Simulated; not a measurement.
# Al4Sr, PBE: a self-consistent calculation at fixed positions

Program: an electronic-structure code (development build), plane waves with its own PAW datasets. The cell is strained, with displaced atoms. It was generated, and needn't be a real material.

## Input

Lengths are in Å, energies in eV and positions fractional. Keys for the starting density, mixing and convergence are left out.

```yaml
crystal:
  lattice:
    - [0.023188, 4.405371, 0.053448]
    - [4.519024, 0.023188, 0.0306]
    - [2.232912, 2.147567, -5.789102]
  atoms:
    - { symbol: Al, position: [0.755258, 0.26444, 0.508287] }
    - { symbol: Al, position: [0.244457, 0.720939, 0.527515] }
    - { symbol: Al, position: [0.462868, 0.374592, 0.205091] }
    - { symbol: Al, position: [0.6122, 0.566964, 0.783632] }
    - { symbol: Sr, position: [0.022808, 0.970719, 0.973991] }
kpoints:
  mp_grid: { grid: [4, 4, 3], shift: [0.5, 0.0, 0.0] }
magnetization:
  spin_polarized: false
scf:
  occupations: { method: gaussian, width: 0.1385 }
  lower_state_search: "off"
hamiltonian:
  pseudopotentials: { kind: paw }
  xc: pbe
basis:
  ecutwfc: 420
```

## Result

- Free energy: -5694.7936 eV per cell, -1138.9587 eV per atom (its zero depends on the PAW datasets)
- Energy extrapolated to zero smearing: -5694.7822 eV per cell
- Valence electrons: 22
- k-points at the start of the run: 24
- Spin: not polarised

Electrons near each atom are the smooth valence density's integral over a sphere (radii in Å: Al 1.40, Sr 1.40). The spheres may overlap, only waves up to 11 Å⁻¹ are summed, and the values aren't ionic charges.

| Atom | Electrons |
|---|---|
| Al 1 | 1.97 |
| Al 2 | 1.94 |
| Al 3 | 2.05 |
| Al 4 | 2.22 |
| Sr 5 | 8.06 |

Long-wave Fourier components of the smooth valence density, as its integral over the cell times exp(-iG·r), in electrons:

| h k l | d, Å | Re | Im |
|---|---|---|---|
| 0 0 1 | 5.830 | 4.72 | 1.76 |
| 0 1 0 | 4.232 | 3.73 | 0.75 |
| 0 1 1 | 4.195 | 4.23 | 1.72 |
| 1 0 0 | 4.152 | 4.04 | -0.33 |
| 1 0 1 | 4.088 | 4.68 | 0.44 |
| 1 1 1 | 3.170 | 4.75 | 1.06 |
| 1 -1 0 | 3.138 | 4.45 | -2.03 |
| 0 1 -1 | 2.966 | 5.06 | 0.20 |
| 1 0 -1 | 2.949 | 4.43 | -1.42 |
| 0 1 2 | 2.928 | 4.30 | 2.30 |
| 0 0 2 | 2.915 | 4.16 | 1.19 |
| 1 0 2 | 2.881 | 4.68 | 0.69 |
| 1 1 0 | 2.816 | 5.33 | 0.16 |
| 1 -1 -1 | 2.772 | 4.49 | -2.02 |

This state isn't known to be the ground state.
